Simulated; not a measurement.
# O4ClBi2DyGa2Ti2Zn, r2SCAN: a self-consistent calculation at fixed positions

Program: an electronic-structure code (development build), plane waves with its own PAW datasets. The cell is a stack of two films. It was generated, and needn't be a real material.

## Input

Lengths are in Å, energies in eV and positions fractional. Keys for the starting density, mixing and convergence are left out.

```yaml
crystal:
  lattice:
    - [7.701023, 0.121647, -0.155006]
    - [-0.062477, -4.096013, 0.101092]
    - [-0.164275, -0.208605, 8.232536]
  atoms:
    - { symbol: O, position: [0.515191, 0.425435, 0.117235] }
    - { symbol: O, position: [0.558834, 0.006527, 0.435709] }
    - { symbol: O, position: [0.86461, 0.483003, 0.139105] }
    - { symbol: O, position: [0.891676, 0.995236, 0.416349] }
    - { symbol: Cl, position: [0.175542, 0.501395, 0.408882] }
    - { symbol: Bi, position: [0.402215, 0.011031, 0.123025] }
    - { symbol: Bi, position: [0.991111, 0.982144, 0.15509] }
    - { symbol: Dy, position: [0.718402, 0.473075, 0.374662] }
    - { symbol: Ga, position: [0.44627, 0.158169, 0.745263] }
    - { symbol: Ga, position: [0.720037, 0.809353, 0.911694] }
    - { symbol: Ti, position: [0.885301, 0.273013, 0.743513] }
    - { symbol: Ti, position: [0.359926, 0.66612, 0.864657] }
    - { symbol: Zn, position: [0.12002, 0.772198, 0.635335] }
kpoints:
  mp_grid: { grid: [3, 5, 3], shift: [0.5, 0.5, 0.0] }
magnetization:
  spin_polarized: false
scf:
  occupations: { method: fermi_dirac }
  lower_state_search: standard
hamiltonian:
  pseudopotentials: { kind: paw }
  xc: r2scan
basis:
  ecutwfc: 500
```

## Result

- Free energy: -54704.0953 eV per cell, -4208.0073 eV per atom (its zero depends on the PAW datasets)
- Energy extrapolated to zero smearing: -54703.8476 eV per cell
- Valence electrons: 143
- k-points at the start of the run: 23
- Spin: not polarised

Electrons near each atom are the smooth valence density's integral over a sphere (radii in Å: O 0.95, Cl 1.28, Bi 1.40, Dy 1.40, Ga 1.40, Ti 1.40, Zn 1.40). The spheres may overlap, only waves up to 11 Å⁻¹ are summed, and the values aren't ionic charges.

| Atom | Electrons |
|---|---|
| O 1 | 5.74 |
| O 2 | 5.49 |
| O 3 | 5.65 |
| O 4 | 5.57 |
| Cl 5 | 6.24 |
| Bi 6 | 13.15 |
| Bi 7 | 12.71 |
| Dy 8 | 17.75 |
| Ga 9 | 12.10 |
| Ga 10 | 11.90 |
| Ti 11 | 10.45 |
| Ti 12 | 10.97 |
| Zn 13 | 11.20 |

Long-wave Fourier components of the smooth valence density, as its integral over the cell times exp(-iG·r), in electrons:

| h k l | d, Å | Re | Im |
|---|---|---|---|
| 0 0 1 | 8.220 | 5.77 | -4.20 |
| 1 0 0 | 7.694 | -5.66 | 14.9 |
| 1 0 -1 | 5.730 | -25.4 | 0.17 |
| 1 0 1 | 5.511 | 1.51 | -9.40 |
| 0 0 2 | 4.110 | -12.9 | 5.53 |
| 0 1 0 | 4.091 | 6.71 | 4.65 |
| 2 0 0 | 3.847 | 4.57 | 16.8 |
| 0 1 1 | 3.736 | 5.86 | 11.4 |
| 1 0 -2 | 3.685 | 20.7 | 18.1 |
| 1 -1 0 | 3.657 | -8.26 | -17.0 |
| 0 1 -1 | 3.593 | 13.5 | 2.35 |
| 1 1 0 | 3.568 | 7.39 | -4.23 |
| 1 0 2 | 3.568 | -26.4 | -9.58 |
| 2 0 -1 | 3.538 | 14.1 | 23.2 |

This state isn't known to be the ground state.
